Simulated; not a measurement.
# LaPb, r2SCAN: a self-consistent calculation at fixed positions

Program: an electronic-structure code (development build), plane waves with its own PAW datasets. The cell is a known structure type with other elements put in, then strained and with its atoms displaced. It was generated, and needn't be a real material.

## Input

Lengths are in Å, energies in eV and positions fractional. Keys for the starting density, mixing and convergence are left out.

```yaml
crystal:
  lattice:
    - [-0.002789, 3.318768, 3.314718]
    - [3.313081, -0.004521, 3.31645]
    - [3.314115, 3.321534, -0.005555]
  atoms:
    - { symbol: La, position: [0.99816, 0.007018, 0.0117] }
    - { symbol: Pb, position: [0.502249, 0.530105, 0.50042] }
kpoints:
  mp_grid: { grid: [5, 5, 5], shift: [0.0, 0.0, 0.0] }
magnetization:
  spin_polarized: false
scf:
  occupations: { method: fermi_dirac }
  lower_state_search: "off"
hamiltonian:
  pseudopotentials: { kind: paw }
  xc: r2scan
basis:
  ecutwfc: 500
```

## Result

- Free energy: -18186.8629 eV per cell, -9093.4315 eV per atom (its zero depends on the PAW datasets)
- Energy extrapolated to zero smearing: -18186.8320 eV per cell
- Valence electrons: 25
- k-points at the start of the run: 63
- Spin: not polarised

Electrons near each atom are the smooth valence density's integral over a sphere (radii in Å: La 1.40, Pb 1.40). The spheres may overlap, only waves up to 11 Å⁻¹ are summed, and the values aren't ionic charges.

| Atom | Electrons |
|---|---|
| La 1 | 8.13 |
| Pb 2 | 12.19 |

Long-wave Fourier components of the smooth valence density, as its integral over the cell times exp(-iG·r), in electrons:

| h k l | d, Å | Re | Im |
|---|---|---|---|
| 0 0 1 | 3.836 | -3.82 | -0.39 |
| 0 1 0 | 3.834 | -3.64 | 1.52 |
| 1 0 0 | 3.831 | -3.80 | 0.20 |
| 1 1 1 | 3.827 | -3.63 | 1.33 |
| 1 0 1 | 3.322 | 12.9 | -0.42 |
| 1 1 0 | 3.318 | 12.7 | -1.83 |
| 0 1 1 | 3.315 | 12.7 | -2.12 |
| 0 1 -1 | 2.350 | 7.77 | -0.94 |
| 1 -1 0 | 2.347 | 7.75 | 1.08 |
| 1 0 -1 | 2.347 | 7.83 | 0.14 |
| 1 1 2 | 2.346 | 7.68 | -1.55 |
| 2 1 1 | 2.345 | 7.69 | -1.42 |
| 1 2 1 | 2.344 | 7.38 | -2.45 |
| 1 -1 1 | 2.004 | -2.68 | -0.76 |

This state isn't known to be the ground state.
